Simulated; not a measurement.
# Na4Hg4, a composed functional: a self-consistent calculation at fixed positions

Program: an electronic-structure code (development build), plane waves with its own PAW datasets. The cell is a crystal's, with a point defect. It was generated, and needn't be a real material.

## Input

Lengths are in Å, energies in eV and positions fractional. Keys for the starting density, mixing and convergence are left out.

```yaml
crystal:
  lattice:
    - [3.473323, 5.320863, 0.064832]
    - [3.59404, -5.401303, -0.053137]
    - [-0.008474, -0.056962, -5.1627]
  atoms:
    - { symbol: Na, position: [0.348518, 0.618916, 0.770998] }
    - { symbol: Hg, position: [0.635973, 0.38492, 0.257227] }
    - { symbol: Na, position: [0.310111, 0.126568, 0.758641] }
    - { symbol: Hg, position: [0.710732, 0.867397, 0.268333] }
    - { symbol: Hg, position: [0.126953, 0.315945, 0.258377] }
    - { symbol: Hg, position: [0.87313, 0.698531, 0.767256] }
    - { symbol: Na, position: [0.848198, 0.198479, 0.737148] }
    - { symbol: Na, position: [0.194935, 0.844185, 0.260555] }
kpoints:
  mp_grid: { grid: [3, 3, 4], shift: [0.0, 0.0, 0.0] }
magnetization:
  spin_polarized: false
scf:
  occupations: { method: tetrahedron }
  lower_state_search: "off"
hamiltonian:
  pseudopotentials: { kind: paw }
  xc: { exchange: slater, correlation: lda }
basis:
  ecutwfc: 420
```

## Result

- Free energy: -59957.6547 eV per cell, -7494.7068 eV per atom (its zero depends on the PAW datasets)
- Valence electrons: 116
- k-points at the start of the run: 19
- Spin: not polarised

Electrons near each atom are the smooth valence density's integral over a sphere (radii in Å: Na 1.40, Hg 1.40). The spheres may overlap, only waves up to 11 Å⁻¹ are summed, and the values aren't ionic charges.

| Atom | Electrons |
|---|---|
| Na 1 | 8.30 |
| Hg 2 | 18.54 |
| Na 3 | 8.31 |
| Hg 4 | 18.56 |
| Hg 5 | 18.58 |
| Hg 6 | 18.57 |
| Na 7 | 8.32 |
| Na 8 | 8.30 |

Long-wave Fourier components of the smooth valence density, as its integral over the cell times exp(-iG·r), in electrons:

| h k l | d, Å | Re | Im |
|---|---|---|---|
| 0 1 0 | 5.962 | -7.26 | 0.68 |
| 1 0 0 | 5.839 | 8.48 | 15.1 |
| 1 -1 0 | 5.359 | 16.3 | -1.56 |
| 0 0 1 | 5.162 | -1.47 | -18.2 |
| 0 1 1 | 3.920 | -15.3 | 2.51 |
| 1 0 -1 | 3.897 | -3.97 | -10.0 |
| 0 1 -1 | 3.885 | 11.8 | 1.44 |
| 1 0 1 | 3.839 | 4.42 | 6.65 |
| 1 -1 -1 | 3.759 | -11.7 | 2.33 |
| 1 -1 1 | 3.677 | 11.9 | -6.96 |
| 1 1 0 | 3.533 | -10.3 | 1.03 |
| 1 -2 0 | 3.218 | -6.03 | 0.90 |
| 2 -1 0 | 3.160 | 7.96 | 12.2 |
| 0 2 0 | 2.981 | -25.3 | 15.3 |

This state isn't known to be the ground state.
